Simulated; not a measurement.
# BaSnAg2Se4, r2SCANh: a self-consistent calculation at fixed positions

Program: an electronic-structure code (development build), plane waves with its own PAW datasets. The cell matches entry 4000566 of the Crystallography Open Database, at 1.035 times its volume per atom.

## Input

Lengths are in Å, energies in eV and positions fractional. Keys for the starting density, mixing and convergence are left out.

```yaml
crystal:
  lattice:
    - [-3.598931, 3.793156, 4.217062]
    - [3.598931, -3.793156, 4.217062]
    - [3.598931, 3.793156, -4.217062]
  atoms:
    - { symbol: Ba, position: [0.0, 0.0, 0.0] }
    - { symbol: Sn, position: [0.5, 0.5, 0.0] }
    - { symbol: Ag, position: [0.69269, 0.19269, 0.5] }
    - { symbol: Ag, position: [0.30731, 0.80731, 0.5] }
    - { symbol: Se, position: [0.52386, 0.53313, 0.40103] }
    - { symbol: Se, position: [0.1321, 0.12283, 0.59897] }
    - { symbol: Se, position: [0.47614, 0.87717, 0.00927] }
    - { symbol: Se, position: [0.8679, 0.46687, 0.99073] }
kpoints:
  mp_grid: { grid: [2, 2, 2], shift: [0, 0, 0] }
magnetization:
  spin_polarized: false
scf:
  occupations: { method: fermi_dirac }
hamiltonian:
  pseudopotentials: { kind: paw }
  xc: r2scanh
basis:
  ecutwfc: 500
```

## Result

The hybrid ran on the mesh above. Its free energy and density were then corrected to a 3×4×4 mesh, by adding the change that an r2SCAN run showed between the two meshes.

- Free energy: -49129.0653 eV per cell, -6141.1332 eV per atom (its zero depends on the PAW datasets)
- Valence electrons: 126
- k-points at the start of the run: 5
- Spin: not polarised

Electrons near each atom are the smooth valence density's integral over a sphere (radii in Å: Ba 1.40, Sn 1.40, Ag 1.40, Se 1.40). The spheres may overlap, only waves up to 11 Å⁻¹ are summed, and the values aren't ionic charges.

| Atom | Electrons |
|---|---|
| Ba 1 | 7.27 |
| Sn 2 | 12.27 |
| Ag 3 | 17.99 |
| Ag 4 | 17.99 |
| Se 5 | 15.08 |
| Se 6 | 15.08 |
| Se 7 | 15.08 |
| Se 8 | 15.08 |

Long-wave Fourier components of the smooth valence density, as its integral over the cell times exp(-iG·r), in electrons:

| h k l | d, Å | Re | Im |
|---|---|---|---|
| 0 1 -1 | 5.640 | -25.3 | 0.00 |
| 1 0 0 | 5.640 | -25.3 | 0.00 |
| 0 1 0 | 5.475 | -0.30 | 0.00 |
| 1 0 -1 | 5.475 | -0.30 | 0.00 |
| 0 0 1 | 5.222 | -9.90 | 0.00 |
| 1 -1 0 | 5.222 | -9.90 | 0.00 |
| 1 1 -1 | 4.217 | -36.3 | 0.00 |
| 1 -1 1 | 3.793 | 4.78 | 0.00 |
| 1 -1 -1 | 3.599 | 1.05 | 0.00 |
| 0 2 -1 | 3.281 | 30.4 | 34.7 |
| 1 1 0 | 3.281 | 30.4 | -34.7 |
| 1 1 -2 | 3.281 | 30.4 | -34.7 |
| 2 0 -1 | 3.281 | 30.4 | 34.7 |
| 0 1 -2 | 3.118 | 9.04 | 24.0 |

This state isn't known to be the ground state.
